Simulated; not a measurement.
# I2In4S8, a composed functional: a self-consistent calculation at fixed positions

Program: an electronic-structure code (development build), plane waves with its own PAW datasets. The cell is a known structure type with other elements put in, at an estimated volume. It was generated, and needn't be a real material.

## Input

Lengths are in Å, energies in eV and positions fractional. Keys for the starting density, mixing and convergence are left out.

```yaml
crystal:
  lattice:
    - [0.0, 5.690488, 5.690488]
    - [5.690488, 0.0, 5.690488]
    - [5.690488, 5.690488, 0.0]
  atoms:
    - { symbol: I, position: [0.0, 0.0, 0.0] }
    - { symbol: I, position: [0.25, 0.25, 0.25] }
    - { symbol: In, position: [0.625, 0.625, 0.625] }
    - { symbol: In, position: [0.125, 0.625, 0.625] }
    - { symbol: In, position: [0.625, 0.625, 0.125] }
    - { symbol: In, position: [0.625, 0.125, 0.625] }
    - { symbol: S, position: [0.384, 0.384, 0.384] }
    - { symbol: S, position: [0.402, 0.866, 0.866] }
    - { symbol: S, position: [0.384, 0.384, 0.848] }
    - { symbol: S, position: [0.866, 0.402, 0.866] }
    - { symbol: S, position: [0.848, 0.384, 0.384] }
    - { symbol: S, position: [0.866, 0.866, 0.866] }
    - { symbol: S, position: [0.384, 0.848, 0.384] }
    - { symbol: S, position: [0.866, 0.866, 0.402] }
kpoints:
  mp_grid: { grid: [3, 3, 3], shift: [0.0, 0.0, 0.0] }
magnetization:
  spin_polarized: false
scf:
  occupations: { method: fermi_dirac }
  lower_state_search: "off"
hamiltonian:
  pseudopotentials: { kind: paw }
  xc:
    exchange: { pbe: { weight: 1.0, kappa: 1.269, mu: 0.2165 } }
    correlation: lyp
basis:
  ecutwfc: 420
```

## Result

- Free energy: -44657.4834 eV per cell, -3189.8202 eV per atom (its zero depends on the PAW datasets)
- Energy extrapolated to zero smearing: -44657.3743 eV per cell
- Valence electrons: 134
- k-points at the start of the run: 4
- Spin: not polarised

Electrons near each atom are the smooth valence density's integral over a sphere (radii in Å: I 1.40, In 1.40, S 1.32). The spheres may overlap, only waves up to 11 Å⁻¹ are summed, and the values aren't ionic charges.

| Atom | Electrons |
|---|---|
| I 1 | 14.99 |
| I 2 | 14.99 |
| In 3 | 11.29 |
| In 4 | 11.29 |
| In 5 | 11.29 |
| In 6 | 11.29 |
| S 7 | 5.24 |
| S 8 | 5.24 |
| S 9 | 5.24 |
| S 10 | 5.24 |
| S 11 | 5.24 |
| S 12 | 5.24 |
| S 13 | 5.24 |
| S 14 | 5.24 |

Long-wave Fourier components of the smooth valence density, as its integral over the cell times exp(-iG·r), in electrons:

| h k l | d, Å | Re | Im |
|---|---|---|---|
| 0 0 1 | 6.571 | -3.48 | 3.48 |
| 0 1 0 | 6.571 | -3.48 | 3.48 |
| 1 0 0 | 6.571 | -3.48 | 3.48 |
| 1 1 1 | 6.571 | -3.48 | -3.48 |
| 0 1 -1 | 4.024 | 24.9 | 0.00 |
| 1 0 -1 | 4.024 | 24.9 | 0.00 |
| 1 1 2 | 4.024 | 24.9 | 0.00 |
| 1 2 1 | 4.024 | 24.9 | 0.00 |
| 1 -1 0 | 4.024 | 24.9 | 0.00 |
| 2 1 1 | 4.024 | 24.9 | 0.00 |
| 0 1 2 | 3.432 | 22.4 | 22.4 |
| 0 2 1 | 3.432 | 22.4 | 22.4 |
| 1 0 2 | 3.432 | 22.4 | 22.4 |
| 1 1 -1 | 3.432 | 22.4 | -22.4 |

This state isn't known to be the ground state.
